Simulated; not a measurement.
# Pb7Lu2BSc3, PBE: a self-consistent calculation at fixed positions

Program: an electronic-structure code (development build), plane waves with its own PAW datasets. The cell is a stack of two films. It was generated, and needn't be a real material.

## Input

Lengths are in Å, energies in eV and positions fractional. Keys for the starting density, mixing and convergence are left out.

```yaml
crystal:
  lattice:
    - [4.705004, 0.005117, 0.042316]
    - [0.005117, 4.589192, -0.039591]
    - [0.136326, -0.127545, 15.05465]
  atoms:
    - { symbol: Pb, position: [0.020758, 0.575818, 0.087221] }
    - { symbol: Pb, position: [0.993364, 0.588913, 0.405595] }
    - { symbol: Pb, position: [0.995738, 0.10588, 0.242038] }
    - { symbol: Pb, position: [0.001727, 0.063045, 0.574683] }
    - { symbol: Pb, position: [0.517737, 0.072311, 0.08794] }
    - { symbol: Pb, position: [0.510035, 0.067695, 0.402683] }
    - { symbol: Lu, position: [0.484593, 0.554043, 0.24055] }
    - { symbol: Lu, position: [0.536271, 0.557177, 0.569196] }
    - { symbol: Pb, position: [0.561216, 0.202465, 0.741868] }
    - { symbol: B, position: [0.034148, 0.679804, 0.896309] }
    - { symbol: Sc, position: [0.043257, 0.155771, 0.889267] }
    - { symbol: Sc, position: [0.050102, 0.681036, 0.750274] }
    - { symbol: Sc, position: [0.555544, 0.691769, 0.893756] }
kpoints:
  mp_grid: { grid: [4, 4, 2], shift: [0.0, 0.5, 0.5] }
magnetization:
  spin_polarized: false
scf:
  occupations: { method: fermi_dirac }
  lower_state_search: "off"
hamiltonian:
  pseudopotentials: { kind: paw }
  xc: pbe
basis:
  ecutwfc: 420
```

## Result

- Free energy: -119374.7763 eV per cell, -9182.6751 eV per atom (its zero depends on the PAW datasets)
- Energy extrapolated to zero smearing: -119374.6574 eV per cell
- Valence electrons: 184
- k-points at the start of the run: 16
- Spin: not polarised

Electrons near each atom are the smooth valence density's integral over a sphere (radii in Å: Pb 1.40, Lu 1.40, B 1.15, Sc 1.40). The spheres may overlap, only waves up to 11 Å⁻¹ are summed, and the values aren't ionic charges.

| Atom | Electrons |
|---|---|
| Pb 1 | 12.07 |
| Pb 2 | 12.10 |
| Pb 3 | 12.14 |
| Pb 4 | 12.11 |
| Pb 5 | 12.09 |
| Pb 6 | 12.10 |
| Lu 7 | 22.84 |
| Lu 8 | 22.79 |
| Pb 9 | 12.17 |
| B 10 | 2.89 |
| Sc 11 | 9.66 |
| Sc 12 | 9.60 |
| Sc 13 | 9.58 |

Long-wave Fourier components of the smooth valence density, as its integral over the cell times exp(-iG·r), in electrons:

| h k l | d, Å | Re | Im |
|---|---|---|---|
| 0 0 1 | 15.051 | -13.2 | -11.6 |
| 0 0 2 | 7.526 | -10.4 | -9.99 |
| 0 0 3 | 5.017 | -16.8 | 18.3 |
| 1 0 0 | 4.704 | -19.3 | 5.26 |
| 0 1 0 | 4.589 | -20.0 | 5.67 |
| 1 0 1 | 4.513 | 5.98 | 1.23 |
| 1 0 -1 | 4.467 | 14.9 | -11.9 |
| 0 1 -1 | 4.410 | 7.49 | -7.78 |
| 0 1 1 | 4.368 | 8.81 | 6.16 |
| 1 0 2 | 4.022 | 7.62 | 15.2 |
| 1 0 -2 | 3.957 | 2.97 | -7.77 |
| 0 1 -2 | 3.948 | 6.44 | -3.91 |
| 0 1 2 | 3.888 | 2.64 | 14.7 |
| 0 0 4 | 3.763 | -1.81 | -15.3 |

This state isn't known to be the ground state.
